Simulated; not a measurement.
# Rb2P2S, a composed functional: a self-consistent calculation at fixed positions

Program: an electronic-structure code (development build), plane waves with its own PAW datasets. The cell is a known structure type with other elements put in, at an estimated volume. It was generated, and needn't be a real material.

## Input

Lengths are in Å, energies in eV and positions fractional. Keys for the starting density, mixing and convergence are left out.

```yaml
crystal:
  lattice:
    - [0.892437, -4.168168, 0.0]
    - [0.892437, -1.988543, -3.663244]
    - [9.287601, 4.168168, 0.0]
  atoms:
    - { symbol: Rb, position: [0.784, 0.608, 0.176] }
    - { symbol: Rb, position: [0.216, 0.392, 0.824] }
    - { symbol: P, position: [0.576, 0.212, 0.364] }
    - { symbol: P, position: [0.424, 0.788, 0.636] }
    - { symbol: S, position: [0.0, 0.0, 0.0] }
kpoints:
  mp_grid: { grid: [5, 5, 2], shift: [0.0, 0.0, 0.5] }
magnetization:
  spin_polarized: false
scf:
  occupations: { method: gaussian, width: 0.0621 }
  lower_state_search: "off"
hamiltonian:
  pseudopotentials: { kind: paw }
  xc: { exchange: r2scan, correlation: pbesol }
basis:
  ecutwfc: 500
```

## Result

- Free energy: -8996.1988 eV per cell, -1799.2398 eV per atom (its zero depends on the PAW datasets)
- Energy extrapolated to zero smearing: -8996.1925 eV per cell
- Valence electrons: 34
- k-points at the start of the run: 15
- Spin: not polarised

Electrons near each atom are the smooth valence density's integral over a sphere (radii in Å: Rb 1.40, P 1.39, S 1.32). The spheres may overlap, only waves up to 11 Å⁻¹ are summed, and the values aren't ionic charges.

| Atom | Electrons |
|---|---|
| Rb 1 | 7.56 |
| Rb 2 | 7.56 |
| P 3 | 3.79 |
| P 4 | 3.79 |
| S 5 | 5.27 |

Long-wave Fourier components of the smooth valence density, as its integral over the cell times exp(-iG·r), in electrons:

| h k l | d, Å | Re | Im |
|---|---|---|---|
| 0 0 1 | 9.878 | 7.07 | 0.00 |
| 0 0 2 | 4.939 | -3.86 | 0.00 |
| 0 1 0 | 3.663 | -3.36 | 0.00 |
| 1 1 0 | 3.663 | -3.36 | 0.00 |
| 1 0 -1 | 3.663 | -3.36 | 0.00 |
| 1 1 -1 | 3.582 | 1.65 | 0.00 |
| 0 1 1 | 3.582 | 1.65 | 0.00 |
| 1 0 0 | 3.582 | 1.65 | 0.00 |
| 0 1 -1 | 3.304 | -3.10 | 0.00 |
| 1 1 1 | 3.304 | -3.10 | 0.00 |
| 1 0 -2 | 3.304 | -3.11 | 0.00 |
| 0 0 3 | 3.293 | -2.67 | 0.00 |
| 1 1 -2 | 3.134 | 14.7 | 0.00 |
| 0 1 2 | 3.134 | 14.7 | 0.00 |

This state isn't known to be the ground state.
